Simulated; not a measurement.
# K2NaAlF6I, r2SCAN: a self-consistent calculation at fixed positions

Program: an electronic-structure code (development build), plane waves with its own PAW datasets. The cell is a stack of two films. It was generated, and needn't be a real material.

## Input

Lengths are in Å, energies in eV and positions fractional. Keys for the starting density, mixing and convergence are left out.

```yaml
crystal:
  lattice:
    - [5.299762, -0.104968, -0.06646]
    - [-2.340912, 4.89659, 0.087386]
    - [-0.117008, 0.115695, 9.28117]
  atoms:
    - { symbol: K, position: [0.509515, 0.732831, 0.502892] }
    - { symbol: K, position: [0.191095, 0.077594, 0.212287] }
    - { symbol: Na, position: [0.505587, 0.734245, 0.07511] }
    - { symbol: Al, position: [0.833743, 0.39688, 0.357273] }
    - { symbol: F, position: [0.992874, 0.25168, 0.489373] }
    - { symbol: F, position: [0.136884, 0.546072, 0.225506] }
    - { symbol: F, position: [0.686585, 0.545678, 0.230244] }
    - { symbol: F, position: [0.538247, 0.257427, 0.4846] }
    - { symbol: F, position: [0.989303, 0.69106, 0.484607] }
    - { symbol: F, position: [0.695318, 0.110006, 0.225113] }
    - { symbol: I, position: [0.936181, 0.208237, 0.772739] }
kpoints:
  mp_grid: { grid: [4, 4, 2], shift: [0.0, 0.5, 0.5] }
magnetization:
  spin_polarized: false
scf:
  occupations: { method: fermi_dirac }
  lower_state_search: "off"
hamiltonian:
  pseudopotentials: { kind: paw }
  xc: r2scan
basis:
  ecutwfc: 500
```

## Result

- Free energy: -17513.7023 eV per cell, -1592.1548 eV per atom (its zero depends on the PAW datasets)
- Energy extrapolated to zero smearing: -17513.6096 eV per cell
- Valence electrons: 89
- k-points at the start of the run: 16
- Spin: not polarised

Electrons near each atom are the smooth valence density's integral over a sphere (radii in Å: K 1.40, Na 1.40, Al 1.40, F 0.96, I 1.40). The spheres may overlap, only waves up to 11 Å⁻¹ are summed, and the values aren't ionic charges.

| Atom | Electrons |
|---|---|
| K 1 | 7.84 |
| K 2 | 7.84 |
| Na 3 | 8.28 |
| Al 4 | 4.20 |
| F 5 | 6.73 |
| F 6 | 6.77 |
| F 7 | 6.81 |
| F 8 | 6.76 |
| F 9 | 6.76 |
| F 10 | 6.78 |
| I 11 | 14.91 |

Long-wave Fourier components of the smooth valence density, as its integral over the cell times exp(-iG·r), in electrons:

| h k l | d, Å | Re | Im |
|---|---|---|---|
| 0 0 1 | 9.277 | -15.8 | -20.1 |
| 0 1 0 | 4.848 | -3.21 | -10.0 |
| 1 0 0 | 4.736 | 7.22 | 10.2 |
| 0 0 2 | 4.638 | -7.54 | -6.67 |
| 1 -1 0 | 4.562 | -6.18 | 17.9 |
| 0 1 1 | 4.340 | 15.3 | 10.8 |
| 0 1 -1 | 4.255 | -7.14 | -1.67 |
| 1 0 -1 | 4.239 | -1.87 | -14.9 |
| 1 0 1 | 4.198 | -7.40 | 9.61 |
| 1 -1 -1 | 4.150 | 15.9 | 6.88 |
| 1 -1 1 | 4.040 | -8.79 | 8.59 |
| 0 1 2 | 3.392 | 4.72 | 16.4 |
| 1 0 -2 | 3.334 | -12.2 | -12.3 |
| 0 1 -2 | 3.312 | -12.5 | 16.1 |

This state isn't known to be the ground state.
